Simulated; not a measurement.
# S2Au3Cs, r2SCAN: a self-consistent calculation at fixed positions

Program: an electronic-structure code (development build), plane waves with its own PAW datasets. The cell matches entry 1510489 of the Crystallography Open Database, at 1.019 times its volume per atom.

## Input

Lengths are in Å, energies in eV and positions fractional. Keys for the starting density, mixing and convergence are left out.

```yaml
crystal:
  lattice:
    - [6.230088, 0.0, 0.0]
    - [-3.115044, 5.395415, 0.0]
    - [0.0, 0.0, 5.111248]
  atoms:
    - { symbol: S, position: [0.6667, 0.3333, 0.293] }
    - { symbol: S, position: [0.3333, 0.6667, 0.707] }
    - { symbol: Au, position: [0.5, 0.0, 0.0] }
    - { symbol: Au, position: [0.0, 0.5, 0.0] }
    - { symbol: Au, position: [0.5, 0.5, 0.0] }
    - { symbol: Cs, position: [0.0, 0.0, 0.5] }
kpoints:
  mp_grid: { grid: [4, 4, 4], shift: [0.0, 0.0, 0.0] }
magnetization:
  spin_polarized: false
scf:
  occupations: { method: fermi_dirac }
  lower_state_search: "off"
hamiltonian:
  pseudopotentials: { kind: paw }
  xc: r2scan
basis:
  ecutwfc: 500
```

## Result

- Free energy: -46991.4578 eV per cell, -7831.9096 eV per atom (its zero depends on the PAW datasets)
- Energy extrapolated to zero smearing: -46991.4578 eV per cell
- Valence electrons: 78
- k-points at the start of the run: 24
- Spin: not polarised

Electrons near each atom are the smooth valence density's integral over a sphere (radii in Å: S 1.32, Au 1.40, Cs 1.40). The spheres may overlap, only waves up to 11 Å⁻¹ are summed, and the values aren't ionic charges.

| Atom | Electrons |
|---|---|
| S 1 | 5.52 |
| S 2 | 5.52 |
| Au 3 | 17.94 |
| Au 4 | 17.94 |
| Au 5 | 17.95 |
| Cs 6 | 6.67 |

Long-wave Fourier components of the smooth valence density, as the integral over the cell of the density times exp(-iG·r), in electrons:

| h k l | d, Å | Re | Im |
|---|---|---|---|
| 0 1 0 | 5.395 | -14.8 | 0.00 |
| 1 0 0 | 5.395 | -14.8 | 0.00 |
| 1 -1 0 | 5.395 | -14.8 | 0.00 |
| 0 0 1 | 5.111 | 39.4 | 0.00 |
| 0 1 1 | 3.711 | -22.7 | 0.00 |
| 0 1 -1 | 3.711 | -11.2 | 0.00 |
| 1 0 1 | 3.711 | -11.2 | 0.00 |
| 1 0 -1 | 3.711 | -22.7 | 0.00 |
| 1 -1 1 | 3.711 | -22.7 | 0.00 |
| 1 -1 -1 | 3.711 | -11.2 | 0.00 |
| 1 1 0 | 3.115 | -3.49 | 0.00 |
| 1 -2 0 | 3.115 | -3.49 | 0.00 |
| 2 -1 0 | 3.115 | -3.49 | 0.00 |
| 0 2 0 | 2.698 | 32.0 | 0.00 |

This state isn't known to be the ground state.
